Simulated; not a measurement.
# Br3TiCs, PBE: a self-consistent calculation at fixed positions

Program: an electronic-structure code (development build), plane waves with its own PAW datasets. The cell is a known structure type with other elements put in, then strained and with its atoms displaced. It was generated, and needn't be a real material.

## Input

Lengths are in Å, energies in eV and positions fractional. Keys for the starting density, mixing and convergence are left out.

```yaml
crystal:
  lattice:
    - [5.676661, -0.084145, 0.088115]
    - [-0.084145, 5.754403, -0.008994]
    - [0.088115, -0.008994, 5.623056]
  atoms:
    - { symbol: Br, position: [0.998337, 0.49314, 0.508186] }
    - { symbol: Br, position: [0.475738, 0.00044, 0.497296] }
    - { symbol: Br, position: [0.493633, 0.489953, 0.003094] }
    - { symbol: Ti, position: [0.498029, 0.496544, 0.507367] }
    - { symbol: Cs, position: [0.991783, 0.990732, 0.978943] }
kpoints:
  mp_grid: { grid: [3, 3, 3], shift: [0.0, 0.5, 0.0] }
magnetization:
  spin_polarized: false
scf:
  occupations: { method: fermi_dirac }
  lower_state_search: "off"
hamiltonian:
  pseudopotentials: { kind: paw }
  xc: pbe
basis:
  ecutwfc: 420
```

## Result

- Free energy: -16525.7903 eV per cell, -3305.1581 eV per atom (its zero depends on the PAW datasets)
- Energy extrapolated to zero smearing: -16525.6491 eV per cell
- Valence electrons: 42
- k-points at the start of the run: 14
- Spin: not polarised

Electrons near each atom are the smooth valence density's integral over a sphere (radii in Å: Br 1.40, Ti 1.40, Cs 1.40). The spheres may overlap, only waves up to 11 Å⁻¹ are summed, and the values aren't ionic charges.

| Atom | Electrons |
|---|---|
| Br 1 | 6.07 |
| Br 2 | 6.06 |
| Br 3 | 6.07 |
| Ti 4 | 10.45 |
| Cs 5 | 6.67 |

Long-wave Fourier components of the smooth valence density, as the integral over the cell of the density times exp(-iG·r), in electrons:

| h k l | d, Å | Re | Im |
|---|---|---|---|
| 0 1 0 | 5.753 | -9.24 | -0.46 |
| 1 0 0 | 5.673 | -9.17 | -0.81 |
| 0 0 1 | 5.621 | -9.25 | 1.38 |
| 1 -1 0 | 4.100 | 9.15 | -0.76 |
| 1 0 1 | 4.056 | 8.91 | 1.39 |
| 0 1 -1 | 4.025 | 8.97 | 0.39 |
| 0 1 1 | 4.015 | 8.91 | 0.39 |
| 1 1 0 | 3.981 | 8.94 | 0.37 |
| 1 0 -1 | 3.932 | 8.84 | 0.20 |
| 1 -1 1 | 3.351 | 6.11 | 1.06 |
| 1 1 1 | 3.280 | 5.66 | 1.78 |
| 1 -1 -1 | 3.275 | 5.73 | -0.26 |
| 1 1 -1 | 3.218 | 5.45 | 0.46 |
| 0 2 0 | 2.876 | 17.6 | 1.16 |

This state isn't known to be the ground state.
